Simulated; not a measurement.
# O10Sr2CsTa3, r2SCAN: a self-consistent calculation at fixed positions

Program: an electronic-structure code (development build), plane waves with its own PAW datasets. The cell is strained, with displaced atoms. It was generated, and needn't be a real material.

## Input

Lengths are in Å, energies in eV and positions fractional. Keys for the starting density, mixing and convergence are left out.

```yaml
crystal:
  lattice:
    - [3.9672304, -0.01739206, 0.02832729]
    - [-0.01739206, 3.87335454, -0.02083123]
    - [0.11287254, -0.08300384, 15.67682474]
  atoms:
    - { symbol: O, position: [0.02739409, 0.48595424, 0.25401235] }
    - { symbol: O, position: [0.49598548, 0.98338199, 0.25510507] }
    - { symbol: O, position: [0.01188738, 0.52353752, 0.74354668] }
    - { symbol: O, position: [0.4859043, 0.98608645, 0.74039444] }
    - { symbol: Sr, position: [0.49545952, 0.52567195, 0.14802179] }
    - { symbol: Sr, position: [0.49316022, 0.47343419, 0.85649266] }
    - { symbol: O, position: [0.02807072, 0.98901914, 0.40124432] }
    - { symbol: O, position: [0.00651852, 0.96526286, 0.59819669] }
    - { symbol: Cs, position: [0.51364799, 0.50922877, 0.50067253] }
    - { symbol: Ta, position: [0.99405199, 0.00105386, 0.2825573] }
    - { symbol: Ta, position: [0.99604468, 0.99980555, 0.71440814] }
    - { symbol: O, position: [0.02397114, 0.00570042, 0.12415799] }
    - { symbol: O, position: [0.977955, 0.01138345, 0.86736246] }
    - { symbol: O, position: [0.98285224, 0.51980365, 0.99360258] }
    - { symbol: O, position: [0.46808756, 0.98991806, 0.99910601] }
    - { symbol: Ta, position: [0.99585652, 0.97156002, 0.99865284] }
kpoints:
  mp_grid: { grid: [5, 5, 2], shift: [0.0, 0.5, 0.5] }
magnetization:
  spin_polarized: false
scf:
  occupations: { method: fermi_dirac }
  lower_state_search: "off"
hamiltonian:
  pseudopotentials: { kind: paw }
  xc: r2scan
basis:
  ecutwfc: 500
```

## Result

- Free energy: -48338.6631 eV per cell, -3021.1664 eV per atom (its zero depends on the PAW datasets)
- Energy extrapolated to zero smearing: -48338.6631 eV per cell
- Valence electrons: 128
- k-points at the start of the run: 25
- Spin: not polarised

Electrons near each atom are the smooth valence density's integral over a sphere (radii in Å: O 0.95, Sr 1.40, Cs 1.40, Ta 1.40). The spheres may overlap, only waves up to 11 Å⁻¹ are summed, and the values aren't ionic charges.

| Atom | Electrons |
|---|---|
| O 1 | 5.85 |
| O 2 | 5.81 |
| O 3 | 5.84 |
| O 4 | 5.80 |
| Sr 5 | 8.07 |
| Sr 6 | 8.03 |
| O 7 | 5.66 |
| O 8 | 5.72 |
| Cs 9 | 6.69 |
| Ta 10 | 11.72 |
| Ta 11 | 11.87 |
| O 12 | 5.75 |
| O 13 | 5.72 |
| O 14 | 5.94 |
| O 15 | 5.85 |
| Ta 16 | 12.29 |

Long-wave Fourier components of the smooth valence density, as the integral over the cell of the density times exp(-iG·r), in electrons:

| h k l | d, Å | Re | Im |
|---|---|---|---|
| 0 0 1 | 15.675 | 19.8 | 0.44 |
| 0 0 2 | 7.838 | -14.5 | -0.12 |
| 0 0 3 | 5.225 | 10.4 | 1.41 |
| 1 0 0 | 3.967 | 28.7 | -2.90 |
| 0 0 4 | 3.919 | 25.1 | 1.90 |
| 0 1 0 | 3.873 | 28.6 | 4.86 |
| 1 0 1 | 3.859 | -0.70 | 0.52 |
| 1 0 -1 | 3.833 | 2.33 | -0.73 |
| 0 1 -1 | 3.769 | 0.58 | 0.37 |
| 0 1 1 | 3.751 | 0.53 | 0.57 |
| 1 0 2 | 3.560 | -5.16 | 1.32 |
| 1 0 -2 | 3.519 | -3.43 | 0.90 |
| 0 1 -2 | 3.487 | -7.09 | 2.33 |
| 0 1 2 | 3.458 | -1.73 | 1.14 |

This state isn't known to be the ground state.
